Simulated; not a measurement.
# H4Ho2, r2SCAN: a self-consistent calculation at fixed positions

Program: an electronic-structure code (development build), plane waves with its own PAW datasets. The cell is a known structure type with other elements put in, at an estimated volume. It was generated, and needn't be a real material.

## Input

Lengths are in Å, energies in eV and positions fractional. Keys for the starting density, mixing and convergence are left out.

```yaml
crystal:
  lattice:
    - [5.00255944, 0.0, 0.0]
    - [0.0, 5.00255944, 0.0]
    - [0.0, 0.0, 3.34533999]
  atoms:
    - { symbol: H, position: [0.306, 0.306, 0.0] }
    - { symbol: H, position: [0.194, 0.806, 0.5] }
    - { symbol: H, position: [0.694, 0.694, 0.0] }
    - { symbol: H, position: [0.806, 0.194, 0.5] }
    - { symbol: Ho, position: [0.0, 0.0, 0.0] }
    - { symbol: Ho, position: [0.5, 0.5, 0.5] }
kpoints:
  mp_grid: { grid: [4, 4, 5], shift: [0.5, 0.5, 0.0] }
magnetization:
  spin_polarized: true
scf:
  occupations: { method: fermi_dirac }
hamiltonian:
  pseudopotentials: { kind: paw }
  xc: r2scan
basis:
  ecutwfc: 500
```

## Result

- Free energy: -22730.6489 eV per cell, -3788.4415 eV per atom (its zero depends on the PAW datasets)
- Energy extrapolated to zero smearing: -22730.5588 eV per cell
- Valence electrons: 46
- k-points at the start of the run: 40 (the crystal's symmetry wasn't imposed)
- Spin: collinear
- Total spin moment of the cell: about 8.0 μB

Electrons near each atom are the smooth valence density's integral over a sphere (radii in Å: H 0.66, Ho 1.40). The spheres may overlap, only waves up to 11 Å⁻¹ are summed, and the values aren't ionic charges. The spin moments are the program's own, from other spheres that don't overlap.

| Atom | Electrons | Spin moment, μB |
|---|---|---|
| H 1 | 0.71 | 0.00 |
| H 2 | 0.71 | 0.00 |
| H 3 | 0.71 | 0.00 |
| H 4 | 0.71 | 0.00 |
| Ho 5 | 18.88 | 3.65 |
| Ho 6 | 18.88 | 3.65 |

Long-wave Fourier components of the smooth valence density, as the integral over the cell of the density times exp(-iG·r), in electrons:

| h k l | d, Å | Re | Im |
|---|---|---|---|
| 1 1 0 | 3.537 | 30.2 | 0.00 |
| 1 -1 0 | 3.537 | 30.2 | 0.00 |
| 0 1 1 | 2.781 | 24.5 | 0.00 |
| 0 1 -1 | 2.781 | 24.5 | 0.00 |
| 1 0 1 | 2.781 | 24.5 | 0.00 |
| 1 0 -1 | 2.781 | 24.5 | 0.00 |
| 0 2 0 | 2.501 | 21.5 | 0.00 |
| 2 0 0 | 2.501 | 21.5 | 0.00 |
| 1 1 1 | 2.431 | -2.41 | 0.00 |
| 1 1 -1 | 2.431 | -2.42 | 0.00 |
| 1 -1 1 | 2.431 | 2.41 | 0.00 |
| 1 -1 -1 | 2.431 | 2.42 | 0.00 |
| 1 2 0 | 2.237 | 1.47 | 0.00 |
| 1 -2 0 | 2.237 | -1.47 | 0.00 |

This state isn't known to be the ground state. An open f shell has many self-consistent states, and a run often ends in a higher one.
